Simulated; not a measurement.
# Se4Ni4, PBE: a self-consistent calculation at fixed positions

Program: an electronic-structure code (development build), plane waves with its own PAW datasets. The cell is strained, with displaced atoms. It was generated, and needn't be a real material.

## Input

Lengths are in Å, energies in eV and positions fractional. Keys for the starting density, mixing and convergence are left out.

```yaml
crystal:
  lattice:
    - [5.464047, -3.185951, 0.04583]
    - [1.809038, 3.164639, 0.002629]
    - [3.671996, -0.026683, 5.268709]
  atoms:
    - { symbol: Se, position: [0.206535, 0.846138, 0.251694] }
    - { symbol: Se, position: [0.692262, 0.419538, 0.269703] }
    - { symbol: Se, position: [0.311661, 0.62869, 0.730631] }
    - { symbol: Se, position: [0.763034, 0.112271, 0.765263] }
    - { symbol: Ni, position: [0.988023, 0.025259, 0.020467] }
    - { symbol: Ni, position: [0.509563, 0.530222, 0.019166] }
    - { symbol: Ni, position: [0.262791, 0.203733, 0.499859] }
    - { symbol: Ni, position: [0.761551, 0.760867, 0.514679] }
kpoints:
  mp_grid: { grid: [4, 5, 4], shift: [0.5, 0.0, 0.0] }
magnetization:
  spin_polarized: false
scf:
  occupations: { method: fermi_dirac }
  lower_state_search: "off"
hamiltonian:
  pseudopotentials: { kind: paw }
  xc: pbe
basis:
  ecutwfc: 420
```

## Result

- Free energy: -45236.5108 eV per cell, -5654.5638 eV per atom (its zero depends on the PAW datasets)
- Energy extrapolated to zero smearing: -45236.4200 eV per cell
- Valence electrons: 136
- k-points at the start of the run: 40
- Spin: not polarised

Electrons near each atom are the smooth valence density's integral over a sphere (radii in Å: Se 1.40, Ni 1.38). The spheres may overlap, only waves up to 11 Å⁻¹ are summed, and the values aren't ionic charges.

| Atom | Electrons |
|---|---|
| Se 1 | 15.19 |
| Se 2 | 15.22 |
| Se 3 | 15.13 |
| Se 4 | 15.23 |
| Ni 5 | 17.66 |
| Ni 6 | 17.99 |
| Ni 7 | 17.88 |
| Ni 8 | 17.94 |

Long-wave Fourier components of the smooth valence density, as its integral over the cell times exp(-iG·r), in electrons:

| h k l | d, Å | Re | Im |
|---|---|---|---|
| 1 0 1 | 5.451 | -1.33 | 0.72 |
| 1 0 0 | 5.381 | -5.44 | 2.81 |
| 0 0 1 | 5.244 | -2.39 | -2.61 |
| 0 1 1 | 3.445 | -0.18 | 3.11 |
| 0 1 0 | 3.441 | 2.44 | 5.90 |
| 1 -1 0 | 3.170 | 34.5 | -0.46 |
| 2 0 1 | 3.162 | 33.0 | -9.41 |
| 1 1 1 | 3.146 | 29.3 | -7.93 |
| 1 0 2 | 3.079 | -0.08 | 1.20 |
| 1 0 -1 | 3.041 | 3.36 | 5.33 |
| 2 0 2 | 2.726 | 36.0 | 1.36 |
| 1 -1 1 | 2.720 | -34.1 | 6.34 |
| 1 1 2 | 2.708 | -33.3 | -8.83 |
| 1 -1 -1 | 2.706 | 34.9 | 14.5 |

This state isn't known to be the ground state.
